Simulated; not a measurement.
# Sn3Mg3La3, BLYP: a self-consistent calculation at fixed positions

Program: an electronic-structure code (development build), plane waves with its own PAW datasets. The cell is a known structure type with other elements put in, at an estimated volume. It was generated, and needn't be a real material.

## Input

Lengths are in Å, energies in eV and positions fractional. Keys for the starting density, mixing and convergence are left out.

```yaml
crystal:
  lattice:
    - [7.971887, 0.0, 0.0]
    - [-3.985943, 6.903862, 0.0]
    - [0.0, 0.0, 4.819625]
  atoms:
    - { symbol: Sn, position: [0.3333, 0.6667, 0.5] }
    - { symbol: Sn, position: [0.6667, 0.3333, 0.5] }
    - { symbol: Sn, position: [0.0, 0.0, 0.0] }
    - { symbol: Mg, position: [0.2415, 0.0, 0.5] }
    - { symbol: Mg, position: [0.7585, 0.7585, 0.5] }
    - { symbol: Mg, position: [0.0, 0.2415, 0.5] }
    - { symbol: La, position: [0.57829, 0.0, 0.0] }
    - { symbol: La, position: [0.42171, 0.42171, 0.0] }
    - { symbol: La, position: [0.0, 0.57829, 0.0] }
kpoints:
  mp_grid: { grid: [3, 3, 4], shift: [0.0, 0.0, 0.5] }
magnetization:
  spin_polarized: false
scf:
  occupations: { method: fermi_dirac }
  lower_state_search: "off"
hamiltonian:
  pseudopotentials: { kind: paw }
  xc: blyp
basis:
  ecutwfc: 420
```

## Result

- Free energy: -42713.9789 eV per cell, -4745.9977 eV per atom (its zero depends on the PAW datasets)
- Energy extrapolated to zero smearing: -42713.8303 eV per cell
- Valence electrons: 105
- k-points at the start of the run: 8
- Spin: not polarised

Electrons near each atom are the smooth valence density's integral over a sphere (radii in Å: Sn 1.40, Mg 1.40, La 1.40). The spheres may overlap, only waves up to 11 Å⁻¹ are summed, and the values aren't ionic charges.

| Atom | Electrons |
|---|---|
| Sn 1 | 12.40 |
| Sn 2 | 12.40 |
| Sn 3 | 12.37 |
| Mg 4 | 8.87 |
| Mg 5 | 8.87 |
| Mg 6 | 8.87 |
| La 7 | 8.20 |
| La 8 | 8.20 |
| La 9 | 8.20 |

Long-wave Fourier components of the smooth valence density, as the integral over the cell of the density times exp(-iG·r), in electrons:

| h k l | d, Å | Re | Im |
|---|---|---|---|
| 0 1 0 | 6.904 | 3.36 | 0.00 |
| 1 0 0 | 6.904 | 3.36 | 0.00 |
| 1 -1 0 | 6.904 | 3.34 | 0.00 |
| 0 0 1 | 4.820 | -15.3 | 0.00 |
| 1 1 0 | 3.986 | 16.3 | -4.42 |
| 1 -2 0 | 3.986 | 16.3 | -4.42 |
| 2 -1 0 | 3.986 | 16.3 | 4.42 |
| 0 1 1 | 3.952 | 6.90 | 0.00 |
| 0 1 -1 | 3.952 | 6.90 | 0.00 |
| 1 0 1 | 3.952 | 6.90 | 0.00 |
| 1 0 -1 | 3.952 | 6.90 | 0.00 |
| 1 -1 1 | 3.952 | 6.91 | 0.00 |
| 1 -1 -1 | 3.952 | 6.91 | 0.00 |
| 0 2 0 | 3.452 | 2.84 | 0.00 |

This state isn't known to be the ground state.
